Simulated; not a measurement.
# Fe4S4, r2SCAN: a self-consistent calculation at fixed positions

Program: an electronic-structure code (development build), plane waves with its own PAW datasets. The cell is a known structure type with other elements put in, at an estimated volume. It was generated, and needn't be a real material.

## Input

Lengths are in Å, energies in eV and positions fractional. Keys for the starting density, mixing and convergence are left out.

```yaml
crystal:
  lattice:
    - [1.690038, 2.927231, 0.0]
    - [-1.690038, 2.927231, 0.0]
    - [0.0, 0.0, 14.614001]
  atoms:
    - { symbol: Fe, position: [0.33333, 0.33334, 0.17], spin: 4.0 }
    - { symbol: Fe, position: [0.66666, 0.66667, 0.67], spin: -4.0 }
    - { symbol: Fe, position: [0.33333, 0.33334, 0.33], spin: 4.0 }
    - { symbol: Fe, position: [0.66667, 0.66667, 0.83], spin: -4.0 }
    - { symbol: S, position: [0.33333, 0.33334, 0.6] }
    - { symbol: S, position: [0.66666, 0.66667, 0.1] }
    - { symbol: S, position: [0.33333, 0.33334, 0.9] }
    - { symbol: S, position: [0.66667, 0.66667, 0.4] }
kpoints:
  mp_grid: { grid: [6, 6, 2], shift: [0.0, 0.0, 0.0] }
magnetization:
  spin_polarized: true
scf:
  occupations: { method: fermi_dirac }
hamiltonian:
  pseudopotentials: { kind: paw }
  xc: r2scan
basis:
  ecutwfc: 500
```

## Result

- Free energy: -21566.8017 eV per cell, -2695.8502 eV per atom (its zero depends on the PAW datasets)
- Energy extrapolated to zero smearing: -21566.7021 eV per cell
- Valence electrons: 88
- k-points at the start of the run: 14
- Spin: collinear
- Total spin moment of the cell: about 0.0 μB

Electrons near each atom are the smooth valence density's integral over a sphere (radii in Å: Fe 1.40, S 1.32). The spheres may overlap, only waves up to 11 Å⁻¹ are summed, and the values aren't ionic charges. The spin moments are the program's own, from other spheres that don't overlap.

| Atom | Electrons | Spin moment, μB |
|---|---|---|
| Fe 1 | 15.82 | 2.94 |
| Fe 2 | 15.82 | -2.94 |
| Fe 3 | 15.82 | 2.94 |
| Fe 4 | 15.82 | -2.94 |
| S 5 | 5.55 | -0.07 |
| S 6 | 5.55 | 0.07 |
| S 7 | 5.55 | -0.07 |
| S 8 | 5.55 | 0.07 |

Long-wave Fourier components of the smooth valence density, as its integral over the cell times exp(-iG·r), in electrons:

| h k l | d, Å | Re | Im |
|---|---|---|---|
| 0 0 2 | 7.307 | -25.5 | 0.00 |
| 0 0 4 | 3.654 | -32.3 | 0.00 |
| 0 1 0 | 2.927 | -27.5 | 0.00 |
| 1 0 0 | 2.927 | -27.5 | 0.00 |
| 1 1 0 | 2.927 | -27.5 | 0.00 |
| 0 1 1 | 2.870 | -28.6 | 0.00 |
| 0 1 -1 | 2.870 | 28.6 | 0.00 |
| 1 0 1 | 2.870 | -28.6 | 0.00 |
| 1 0 -1 | 2.870 | 28.6 | 0.00 |
| 1 1 1 | 2.870 | 28.6 | 0.00 |
| 1 1 -1 | 2.870 | -28.6 | 0.00 |
| 0 1 2 | 2.717 | 10.2 | 0.00 |
| 0 1 -2 | 2.717 | 10.2 | 0.00 |
| 1 0 2 | 2.717 | 10.2 | 0.00 |

This state isn't known to be the ground state.
